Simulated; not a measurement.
# NiPO4, a composed functional: a self-consistent calculation at fixed positions

Program: an electronic-structure code (development build), plane waves with its own PAW datasets. The cell is a known structure type with other elements put in, at an estimated volume. It was generated, and needn't be a real material.

## Input

Lengths are in Å, energies in eV and positions fractional. Keys for the starting density, mixing and convergence are left out.

```yaml
crystal:
  lattice:
    - [3.809649, 0.0, 0.0]
    - [0.0, 2.487488, 0.0]
    - [0.181738, 0.0, 4.002067]
  atoms:
    - { symbol: Ni, position: [0.0, 0.0, 0.0], spin: 2.0 }
    - { symbol: P, position: [0.5, 0.5, 0.5], spin: 0.0 }
    - { symbol: O, position: [0.69, 0.0, 0.33], spin: 0.0 }
    - { symbol: O, position: [0.31, 0.0, 0.67], spin: 0.0 }
    - { symbol: O, position: [0.774, 0.5, 0.814], spin: 0.0 }
    - { symbol: O, position: [0.226, 0.5, 0.186], spin: 0.0 }
kpoints:
  mp_grid: { grid: [5, 7, 5], shift: [0, 0, 0] }
magnetization:
  spin_polarized: true
scf:
  occupations: { method: cold, width: 0.0195 }
hamiltonian:
  pseudopotentials: { kind: paw }
  xc: { preset: r2scan0, exx: 0.077 }
basis:
  ecutwfc: 500
```

## Result

- Free energy: -8871.7238 eV per cell, -1478.6206 eV per atom (its zero depends on the PAW datasets)
- Energy extrapolated to zero smearing: -8871.7238 eV per cell
- Valence electrons: 47
- k-points at the start of the run: 52
- Spin: collinear
- Total spin moment of the cell: about 1.0 μB

Electrons near each atom are the smooth valence density's integral over a sphere (radii in Å: Ni 1.38, P 1.39, O 0.95). The spheres may overlap, only waves up to 11 Å⁻¹ are summed, and the values aren't ionic charges. The spin moments are the program's own, from other spheres that don't overlap.

| Atom | Electrons | Spin moment, μB |
|---|---|---|
| Ni 1 | 21.65 | 0.77 |
| P 2 | 11.10 | 0.00 |
| O 3 | 6.36 | 0.08 |
| O 4 | 6.36 | 0.08 |
| O 5 | 6.18 | 0.01 |
| O 6 | 6.18 | 0.01 |

Long-wave Fourier components of the smooth valence density, as its integral over the cell times exp(-iG·r), in electrons:

| h k l | d, Å | Re | Im |
|---|---|---|---|
| 0 0 1 | 4.002 | 11.6 | 0.00 |
| 1 0 0 | 3.806 | 10.2 | 0.00 |
| 1 0 1 | 2.822 | 15.5 | 0.00 |
| 1 0 -1 | 2.697 | 16.6 | 0.00 |
| 0 1 0 | 2.487 | 11.4 | 0.00 |
| 0 1 1 | 2.113 | 5.50 | 0.00 |
| 0 1 -1 | 2.113 | 5.50 | 0.00 |
| 1 1 0 | 2.082 | 7.83 | 0.00 |
| 1 -1 0 | 2.082 | 7.83 | 0.00 |
| 0 0 2 | 2.001 | 3.23 | 0.00 |
| 2 0 0 | 1.903 | 0.57 | 0.00 |
| 1 1 1 | 1.866 | 20.3 | 0.00 |
| 1 -1 1 | 1.866 | 20.3 | 0.00 |
| 1 1 -1 | 1.829 | 0.64 | 0.00 |

This state isn't known to be the ground state.
